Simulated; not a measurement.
# Se4Cu2Ga2, a composed functional: a self-consistent calculation at fixed positions

Program: an electronic-structure code (development build), plane waves with its own PAW datasets. The cell is a known structure type with other elements put in, then strained and with its atoms displaced. It was generated, and needn't be a real material.

## Input

Lengths are in Å, energies in eV and positions fractional. Keys for the starting density, mixing and convergence are left out.

```yaml
crystal:
  lattice:
    - [0.04367, 5.47174, -0.046489]
    - [5.787314, 0.04367, -0.147537]
    - [3.058932, 2.802903, -5.835462]
  atoms:
    - { symbol: Se, position: [0.379812, 0.389698, 0.737038] }
    - { symbol: Se, position: [0.605186, 0.117831, 0.261837] }
    - { symbol: Se, position: [0.8753, 0.87225, 0.741766] }
    - { symbol: Se, position: [0.140402, 0.62824, 0.241664] }
    - { symbol: Cu, position: [0.993717, 0.000143, 0.012328] }
    - { symbol: Cu, position: [0.752427, 0.251948, 0.507397] }
    - { symbol: Ga, position: [0.517924, 0.509081, 0.998023] }
    - { symbol: Ga, position: [0.242759, 0.735468, 0.506678] }
kpoints:
  mp_grid: { grid: [4, 4, 3], shift: [0.5, 0.0, 0.5] }
magnetization:
  spin_polarized: false
scf:
  occupations: { method: fermi_dirac }
  lower_state_search: "off"
hamiltonian:
  pseudopotentials: { kind: paw }
  xc: { exchange: { slater: 0.77, rpbe: 0.23 }, correlation: pbe }
basis:
  ecutwfc: 420
```

## Result

- Free energy: -41997.4504 eV per cell, -5249.6813 eV per atom (its zero depends on the PAW datasets)
- Energy extrapolated to zero smearing: -41997.4496 eV per cell
- Valence electrons: 128
- k-points at the start of the run: 24
- Spin: not polarised

Electrons near each atom are the smooth valence density's integral over a sphere (radii in Å: Se 1.40, Cu 1.40, Ga 1.40). The spheres may overlap, only waves up to 11 Å⁻¹ are summed, and the values aren't ionic charges.

| Atom | Electrons |
|---|---|
| Se 1 | 15.10 |
| Se 2 | 15.08 |
| Se 3 | 15.11 |
| Se 4 | 15.08 |
| Cu 5 | 18.42 |
| Cu 6 | 18.50 |
| Ga 7 | 12.11 |
| Ga 8 | 12.19 |

Long-wave Fourier components of the smooth valence density, as its integral over the cell times exp(-iG·r), in electrons:

| h k l | d, Å | Re | Im |
|---|---|---|---|
| 0 0 1 | 5.732 | -2.22 | 0.06 |
| 0 1 1 | 5.270 | 6.21 | 4.97 |
| 0 1 0 | 5.061 | 4.44 | -3.72 |
| 1 0 1 | 4.968 | 4.10 | -4.63 |
| 1 0 0 | 4.907 | 4.47 | 6.04 |
| 1 1 1 | 4.004 | -0.09 | -1.96 |
| 1 -1 0 | 3.944 | 0.04 | 1.11 |
| 1 1 2 | 3.356 | 51.2 | -50.8 |
| 1 -1 -1 | 3.285 | 48.2 | -43.8 |
| 0 1 2 | 3.264 | 5.85 | -6.55 |
| 1 -1 1 | 3.215 | 46.8 | 42.6 |
| 1 1 0 | 3.213 | 49.0 | 44.8 |
| 1 0 2 | 3.156 | 6.33 | 4.66 |
| 0 1 -1 | 3.117 | 6.05 | 9.96 |

This state isn't known to be the ground state.
